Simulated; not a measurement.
# CaI2, a composed functional: a self-consistent calculation at fixed positions

Program: an electronic-structure code (development build), plane waves with its own PAW datasets. The cell is strained, with displaced atoms. It was generated, and needn't be a real material.

## Input

Lengths are in Å, energies in eV and positions fractional. Keys for the starting density, mixing and convergence are left out.

```yaml
crystal:
  lattice:
    - [2.249584, 3.955228, 0.007542]
    - [-2.289638, 3.978354, 0.009595]
    - [-0.003189, 0.015372, 7.070742]
  atoms:
    - { symbol: Ca, position: [0.91413, 0.060191, 0.979522] }
    - { symbol: I, position: [0.371885, 0.297603, 0.269226] }
    - { symbol: I, position: [0.687279, 0.630211, 0.739675] }
kpoints:
  mp_grid: { grid: [5, 5, 3], shift: [0.5, 0.0, 0.0] }
magnetization:
  spin_polarized: false
scf:
  occupations: { method: fermi_dirac }
  lower_state_search: "off"
hamiltonian:
  pseudopotentials: { kind: paw }
  xc: { exchange: { rpbe: 0.88, pbe: 0.12 }, correlation: pbesol }
basis:
  ecutwfc: 420
```

## Result

- Free energy: -16890.9450 eV per cell, -5630.3150 eV per atom (its zero depends on the PAW datasets)
- Energy extrapolated to zero smearing: -16890.9450 eV per cell
- Valence electrons: 44
- k-points at the start of the run: 38
- Spin: not polarised

Electrons near each atom are the smooth valence density's integral over a sphere (radii in Å: Ca 1.40, I 1.40). The spheres may overlap, only waves up to 11 Å⁻¹ are summed, and the values aren't ionic charges.

| Atom | Electrons |
|---|---|
| Ca 1 | 8.39 |
| I 2 | 15.14 |
| I 3 | 15.18 |

Long-wave Fourier components of the smooth valence density, as its integral over the cell times exp(-iG·r), in electrons:

| h k l | d, Å | Re | Im |
|---|---|---|---|
| 0 0 1 | 7.071 | 5.64 | 1.11 |
| 1 1 0 | 3.967 | -4.46 | 0.63 |
| 0 1 0 | 3.957 | -5.89 | -5.32 |
| 1 0 0 | 3.923 | -7.56 | 5.99 |
| 0 0 2 | 3.535 | -16.6 | 2.89 |
| 1 1 1 | 3.466 | 27.1 | 2.05 |
| 0 1 1 | 3.457 | -12.2 | -5.26 |
| 1 1 -1 | 3.453 | -13.1 | -1.12 |
| 0 1 -1 | 3.449 | 25.2 | 2.17 |
| 1 0 1 | 3.432 | -12.5 | 7.66 |
| 1 0 -1 | 3.428 | 25.3 | -0.66 |
| 1 1 2 | 2.645 | 9.70 | 2.02 |
| 0 1 2 | 2.640 | 16.4 | 1.34 |
| 1 1 -2 | 2.634 | 15.6 | 0.57 |

This state isn't known to be the ground state.
